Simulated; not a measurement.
# Ti2Cd2, a composed functional: a self-consistent calculation at fixed positions

Program: an electronic-structure code (development build), plane waves with its own PAW datasets. The cell is strained, with displaced atoms. It was generated, and needn't be a real material.

## Input

Lengths are in Å, energies in eV and positions fractional. Keys for the starting density, mixing and convergence are left out.

```yaml
crystal:
  lattice:
    - [2.810183, -0.008713, 0.005349]
    - [-0.008713, 2.774505, -0.013796]
    - [0.016493, -0.042537, 8.673741]
  atoms:
    - { symbol: Ti, position: [0.002255, 0.464023, 0.600816], spin: 1.0 }
    - { symbol: Ti, position: [0.528761, 0.997982, 0.415809], spin: 1.0 }
    - { symbol: Cd, position: [0.00381, 0.516127, 0.13655] }
    - { symbol: Cd, position: [0.598554, 0.035438, 0.873817] }
kpoints:
  mp_grid: { grid: [4, 4, 1], shift: [0, 0, 0] }
magnetization:
  spin_polarized: true
scf:
  occupations: { method: fermi_dirac, width: 0.1298 }
hamiltonian:
  pseudopotentials: { kind: paw }
  xc:
    exchange: hjs_pbesol
    correlation: pbesol
    exx: { coeff: 0.156, omega: 0.3 }
basis:
  ecutwfc: 420
```

## Result

The hybrid ran on the mesh above. Its free energy and density were then corrected to a 6×6×2 mesh, by adding the change that a PBEsol run showed between the two meshes.

- Free energy: -21352.3853 eV per cell, -5338.0963 eV per atom (its zero depends on the PAW datasets)
- Valence electrons: 64
- k-points at the start of the run: 10
- Spin: collinear, with every site's spin moment under 0.01 μB

Electrons near each atom are the smooth valence density's integral over a sphere (radii in Å: Ti 1.40, Cd 1.40). The spheres may overlap, only waves up to 11 Å⁻¹ are summed, and the values aren't ionic charges.

| Atom | Electrons |
|---|---|
| Ti 1 | 11.27 |
| Ti 2 | 11.25 |
| Cd 3 | 18.95 |
| Cd 4 | 18.97 |

Long-wave Fourier components of the smooth valence density, as its integral over the cell times exp(-iG·r), in electrons:

| h k l | d, Å | Re | Im |
|---|---|---|---|
| 0 0 1 | 8.673 | 6.96 | 0.14 |
| 0 0 2 | 4.337 | 4.83 | -0.61 |
| 0 0 3 | 2.891 | -18.4 | 1.66 |
| 1 0 0 | 2.810 | 2.50 | 8.31 |
| 0 1 0 | 2.774 | -0.08 | -2.97 |
| 1 0 1 | 2.676 | -3.40 | -5.53 |
| 1 0 -1 | 2.670 | 5.99 | 13.3 |
| 0 1 -1 | 2.650 | -3.86 | -10.7 |
| 0 1 1 | 2.635 | 3.66 | 10.7 |
| 1 0 2 | 2.362 | -10.2 | -29.9 |
| 1 0 -2 | 2.354 | 5.11 | 30.7 |
| 0 1 -2 | 2.348 | 0.33 | -32.3 |
| 0 1 2 | 2.327 | 4.75 | 31.0 |
| 0 0 4 | 2.168 | -26.8 | 4.07 |

This state isn't known to be the ground state.
